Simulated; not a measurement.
# Rh4Lu4As4, PBEsol with spin-orbit coupling: a self-consistent calculation at fixed positions

Program: an electronic-structure code (development build), plane waves with its own PAW datasets. The cell is a known structure type with other elements put in, then strained and with its atoms displaced. It was generated, and needn't be a real material.

## Input

Lengths are in Å, energies in eV and positions fractional. Keys for the starting density, mixing and convergence are left out.

```yaml
crystal:
  lattice:
    - [6.477478, 0.006562, -0.188808]
    - [0.003953, 3.868661, 0.036108]
    - [-0.220226, 0.069908, 7.772299]
  atoms:
    - { symbol: Rh, position: [0.851558, 0.252119, 0.060449] }
    - { symbol: Rh, position: [0.646092, 0.752972, 0.568438] }
    - { symbol: Rh, position: [0.35583, 0.251639, 0.443917] }
    - { symbol: Rh, position: [0.14439, 0.750779, 0.932125] }
    - { symbol: Lu, position: [0.97298, 0.261943, 0.688776] }
    - { symbol: Lu, position: [0.53196, 0.749797, 0.175511] }
    - { symbol: Lu, position: [0.473277, 0.251819, 0.820425] }
    - { symbol: Lu, position: [0.021916, 0.745622, 0.320986] }
    - { symbol: As, position: [0.251159, 0.25954, 0.123801] }
    - { symbol: As, position: [0.25432, 0.735243, 0.620179] }
    - { symbol: As, position: [0.746072, 0.244305, 0.376809] }
    - { symbol: As, position: [0.763469, 0.74279, 0.87888] }
kpoints:
  mp_grid: { grid: [3, 5, 3], shift: [0.5, 0.0, 0.0] }
magnetization:
  noncollinear: true
  spin_orbit: true
scf:
  occupations: { method: cold, width: 0.0197 }
hamiltonian:
  pseudopotentials: { kind: paw_fr }
  xc: pbesol
basis:
  ecutwfc: 420
```

## Result

- Free energy: -103140.1903 eV per cell, -8595.0159 eV per atom (its zero depends on the PAW datasets)
- Energy extrapolated to zero smearing: -103140.1900 eV per cell
- Valence electrons: 228
- k-points at the start of the run: 23
- Spin: spinor wavefunctions, with every site's spin moment under 0.01 μB

Electrons near each atom are the smooth valence density's integral over a sphere (radii in Å: Rh 1.40, Lu 1.40, As 1.40). The spheres may overlap, only waves up to 11 Å⁻¹ are summed, and the values aren't ionic charges.

| Atom | Electrons |
|---|---|
| Rh 1 | 16.55 |
| Rh 2 | 16.49 |
| Rh 3 | 16.50 |
| Rh 4 | 16.54 |
| Lu 5 | 23.19 |
| Lu 6 | 23.17 |
| Lu 7 | 23.17 |
| Lu 8 | 23.16 |
| As 9 | 14.58 |
| As 10 | 14.64 |
| As 11 | 14.58 |
| As 12 | 14.73 |

Long-wave Fourier components of the smooth valence density, as its integral over the cell times exp(-iG·r), in electrons:

| h k l | d, Å | Re | Im |
|---|---|---|---|
| 0 0 1 | 7.762 | 1.46 | 2.30 |
| 1 0 0 | 6.470 | 0.38 | 1.76 |
| 1 0 -1 | 5.116 | -3.63 | 0.45 |
| 1 0 1 | 4.835 | -1.16 | 1.99 |
| 0 0 2 | 3.881 | -12.9 | 0.42 |
| 0 1 0 | 3.868 | -4.15 | -0.01 |
| 0 1 1 | 3.488 | 18.6 | -2.13 |
| 0 1 -1 | 3.437 | -18.3 | 1.15 |
| 1 0 -2 | 3.416 | 4.52 | -5.61 |
| 1 1 0 | 3.324 | -2.73 | 3.07 |
| 1 -1 0 | 3.316 | -0.79 | -0.04 |
| 1 0 2 | 3.247 | -9.61 | 3.24 |
| 2 0 0 | 3.235 | 13.9 | 1.89 |
| 1 -1 -1 | 3.100 | 2.87 | 1.03 |

This state isn't known to be the ground state.
